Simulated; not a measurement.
# TlCr, PBE: a self-consistent calculation at fixed positions

Program: an electronic-structure code (development build), plane waves with its own PAW datasets. The cell is a known structure type with other elements put in, then strained and with its atoms displaced. It was generated, and needn't be a real material.

## Input

Lengths are in Å, energies in eV and positions fractional. Keys for the starting density, mixing and convergence are left out.

```yaml
crystal:
  lattice:
    - [4.204322, 0.033174, -0.007128]
    - [0.033174, 4.199101, 0.011774]
    - [-0.007128, 0.011774, 4.275773]
  atoms:
    - { symbol: Tl, position: [0.991085, 0.988216, 0.002774] }
    - { symbol: Cr, position: [0.494913, 0.50659, 0.514993] }
kpoints:
  mp_grid: { grid: [4, 4, 4], shift: [0.0, 0.0, 0.5] }
magnetization:
  spin_polarized: false
scf:
  occupations: { method: fermi_dirac }
  lower_state_search: "off"
hamiltonian:
  pseudopotentials: { kind: paw }
  xc: pbe
basis:
  ecutwfc: 420
```

## Result

- Free energy: -14816.4038 eV per cell, -7408.2019 eV per atom (its zero depends on the PAW datasets)
- Energy extrapolated to zero smearing: -14816.2078 eV per cell
- Valence electrons: 27
- k-points at the start of the run: 32
- Spin: not polarised

Electrons near each atom are the smooth valence density's integral over a sphere (radii in Å: Tl 1.40, Cr 1.40). The spheres may overlap, only waves up to 11 Å⁻¹ are summed, and the values aren't ionic charges.

| Atom | Electrons |
|---|---|
| Tl 1 | 11.12 |
| Cr 2 | 12.54 |

Long-wave Fourier components of the smooth valence density, as its integral over the cell times exp(-iG·r), in electrons:

| h k l | d, Å | Re | Im |
|---|---|---|---|
| 0 0 1 | 4.276 | -1.85 | 0.89 |
| 1 0 0 | 4.204 | -1.92 | 0.16 |
| 0 1 0 | 4.199 | -1.93 | 1.14 |
| 0 1 1 | 3.004 | 16.1 | -0.87 |
| 1 0 -1 | 3.003 | 16.1 | 1.68 |
| 1 1 0 | 2.994 | 16.1 | 0.80 |
| 1 0 1 | 2.993 | 16.1 | -0.32 |
| 0 1 -1 | 2.987 | 16.1 | 1.11 |
| 1 -1 0 | 2.948 | 15.9 | 0.55 |
| 1 1 1 | 2.455 | -2.71 | 1.44 |
| 1 1 -1 | 2.451 | -2.75 | 0.10 |
| 1 -1 -1 | 2.434 | -2.62 | -1.34 |
| 1 -1 1 | 2.420 | -2.74 | -0.02 |
| 0 0 2 | 2.138 | 11.4 | -1.51 |

This state isn't known to be the ground state.
